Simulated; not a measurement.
# ZnPtC6N6, PBE: a self-consistent calculation at fixed positions

Program: an electronic-structure code (development build), plane waves with its own PAW datasets. The cell matches entry 4100933 of the Crystallography Open Database, at 1.000 times its volume per atom.

## Input

Lengths are in Å, energies in eV and positions fractional. Keys for the starting density, mixing and convergence are left out.

```yaml
crystal:
  lattice:
    - [0.0, 5.2552, 5.2552]
    - [5.2552, 0.0, 5.2552]
    - [5.2552, 5.2552, 0.0]
  atoms:
    - { symbol: Zn, position: [0.5, 0.5, 0.5] }
    - { symbol: Pt, position: [0.0, 0.0, 0.0] }
    - { symbol: C, position: [0.193, 0.193, 0.807] }
    - { symbol: C, position: [0.807, 0.807, 0.193] }
    - { symbol: C, position: [0.807, 0.193, 0.193] }
    - { symbol: C, position: [0.193, 0.807, 0.807] }
    - { symbol: C, position: [0.193, 0.807, 0.193] }
    - { symbol: C, position: [0.807, 0.193, 0.807] }
    - { symbol: "N", position: [0.2969, 0.2969, 0.7031] }
    - { symbol: "N", position: [0.7031, 0.7031, 0.2969] }
    - { symbol: "N", position: [0.7031, 0.2969, 0.2969] }
    - { symbol: "N", position: [0.2969, 0.7031, 0.7031] }
    - { symbol: "N", position: [0.2969, 0.7031, 0.2969] }
    - { symbol: "N", position: [0.7031, 0.2969, 0.7031] }
kpoints:
  mp_grid: { grid: [3, 3, 3], shift: [0.0, 0.0, 0.0] }
magnetization:
  spin_polarized: false
scf:
  occupations: { method: fermi_dirac }
  lower_state_search: "off"
hamiltonian:
  pseudopotentials: { kind: paw }
  xc: pbe
basis:
  ecutwfc: 420
```

## Result

- Free energy: -19645.5248 eV per cell, -1403.2518 eV per atom (its zero depends on the PAW datasets)
- Energy extrapolated to zero smearing: -19645.5248 eV per cell
- Valence electrons: 84
- k-points at the start of the run: 4
- Spin: not polarised

Electrons near each atom are the smooth valence density's integral over a sphere (radii in Å: Zn 1.40, Pt 1.40, C 1.06, N 1.02). The spheres may overlap, only waves up to 11 Å⁻¹ are summed, and the values aren't ionic charges.

| Atom | Electrons |
|---|---|
| Zn 1 | 11.41 |
| Pt 2 | 17.74 |
| C 3 | 4.95 |
| C 4 | 4.95 |
| C 5 | 4.95 |
| C 6 | 4.95 |
| C 7 | 4.95 |
| C 8 | 4.95 |
| N 9 | 5.50 |
| N 10 | 5.50 |
| N 11 | 5.50 |
| N 12 | 5.50 |
| N 13 | 5.50 |
| N 14 | 5.50 |

Long-wave Fourier components of the smooth valence density, as its integral over the cell times exp(-iG·r), in electrons:

| h k l | d, Å | Re | Im |
|---|---|---|---|
| 0 0 1 | 6.068 | 4.07 | 0.00 |
| 0 1 0 | 6.068 | 4.07 | 0.00 |
| 1 0 0 | 6.068 | 4.07 | 0.00 |
| 1 1 1 | 6.068 | 4.07 | 0.00 |
| 0 1 1 | 5.255 | 43.7 | 0.00 |
| 1 0 1 | 5.255 | 43.7 | 0.00 |
| 1 1 0 | 5.255 | 43.7 | 0.00 |
| 0 1 -1 | 3.716 | 14.0 | 0.00 |
| 1 0 -1 | 3.716 | 14.0 | 0.00 |
| 1 1 2 | 3.716 | 14.0 | 0.00 |
| 1 2 1 | 3.716 | 14.0 | 0.00 |
| 1 -1 0 | 3.716 | 14.0 | 0.00 |
| 2 1 1 | 3.716 | 14.0 | 0.00 |
| 0 1 2 | 3.169 | 3.15 | 0.00 |

This state isn't known to be the ground state.
